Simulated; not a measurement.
# Cl8Ca4V2, r2SCAN: a self-consistent calculation at fixed positions

Program: an electronic-structure code (development build), plane waves with its own PAW datasets. The cell is a known structure type with other elements put in, then strained and with its atoms displaced. It was generated, and needn't be a real material.

## Input

Lengths are in Å, energies in eV and positions fractional. Keys for the starting density, mixing and convergence are left out.

```yaml
crystal:
  lattice:
    - [7.193346, -0.009218, -0.002626]
    - [-0.015776, 12.310313, 0.011543]
    - [-0.001463, 0.003757, 4.011565]
  atoms:
    - { symbol: Cl, position: [0.118524, 0.209341, 0.021906] }
    - { symbol: Cl, position: [0.877108, 0.800036, 0.984469] }
    - { symbol: Cl, position: [0.617043, 0.289013, 0.035986] }
    - { symbol: Cl, position: [0.407131, 0.700372, 0.986212] }
    - { symbol: Ca, position: [0.418192, 0.173122, 0.429833] }
    - { symbol: Ca, position: [0.6012, 0.806287, 0.44844] }
    - { symbol: Ca, position: [0.880125, 0.301428, 0.469619] }
    - { symbol: Ca, position: [0.087333, 0.67132, 0.528308] }
    - { symbol: V, position: [0.002313, 0.002132, 0.010287] }
    - { symbol: V, position: [0.484763, 0.491725, 0.029948] }
    - { symbol: Cl, position: [0.250078, 0.956038, 0.509629] }
    - { symbol: Cl, position: [0.752888, 0.06607, 0.508625] }
    - { symbol: Cl, position: [0.744379, 0.557502, 0.523616] }
    - { symbol: Cl, position: [0.257514, 0.445369, 0.497594] }
kpoints:
  mp_grid: { grid: [3, 2, 5], shift: [0.5, 0.5, 0.0] }
magnetization:
  spin_polarized: false
scf:
  occupations: { method: fermi_dirac }
  lower_state_search: "off"
hamiltonian:
  pseudopotentials: { kind: paw }
  xc: r2scan
basis:
  ecutwfc: 500
```

## Result

- Free energy: -21807.9282 eV per cell, -1557.7092 eV per atom (its zero depends on the PAW datasets)
- Energy extrapolated to zero smearing: -21807.6782 eV per cell
- Valence electrons: 122
- k-points at the start of the run: 15
- Spin: not polarised

Electrons near each atom are the smooth valence density's integral over a sphere (radii in Å: Cl 1.28, Ca 1.40, V 1.40). The spheres may overlap, only waves up to 11 Å⁻¹ are summed, and the values aren't ionic charges.

| Atom | Electrons |
|---|---|
| Cl 1 | 6.28 |
| Cl 2 | 6.28 |
| Cl 3 | 6.33 |
| Cl 4 | 6.28 |
| Ca 5 | 8.44 |
| Ca 6 | 8.39 |
| Ca 7 | 8.41 |
| Ca 8 | 8.35 |
| V 9 | 11.73 |
| V 10 | 11.76 |
| Cl 11 | 6.22 |
| Cl 12 | 6.24 |
| Cl 13 | 6.22 |
| Cl 14 | 6.23 |

Long-wave Fourier components of the smooth valence density, as its integral over the cell times exp(-iG·r), in electrons:

| h k l | d, Å | Re | Im |
|---|---|---|---|
| 0 1 0 | 12.310 | 0.27 | -1.98 |
| 1 0 0 | 7.193 | -1.92 | 1.84 |
| 1 -1 0 | 6.218 | 17.7 | 0.62 |
| 1 1 0 | 6.204 | 17.5 | 1.50 |
| 0 2 0 | 6.155 | -0.94 | -4.06 |
| 1 -2 0 | 4.683 | 6.48 | -5.10 |
| 1 2 0 | 4.671 | -4.76 | -7.14 |
| 0 3 0 | 4.103 | -0.29 | -0.68 |
| 0 0 1 | 4.012 | -6.32 | -7.44 |
| 0 1 1 | 3.816 | -5.20 | -1.18 |
| 0 1 -1 | 3.812 | 5.97 | 0.76 |
| 2 0 0 | 3.597 | 12.1 | 1.51 |
| 1 -3 0 | 3.568 | 28.7 | -6.27 |
| 1 3 0 | 3.560 | 27.4 | 4.49 |

This state isn't known to be the ground state.
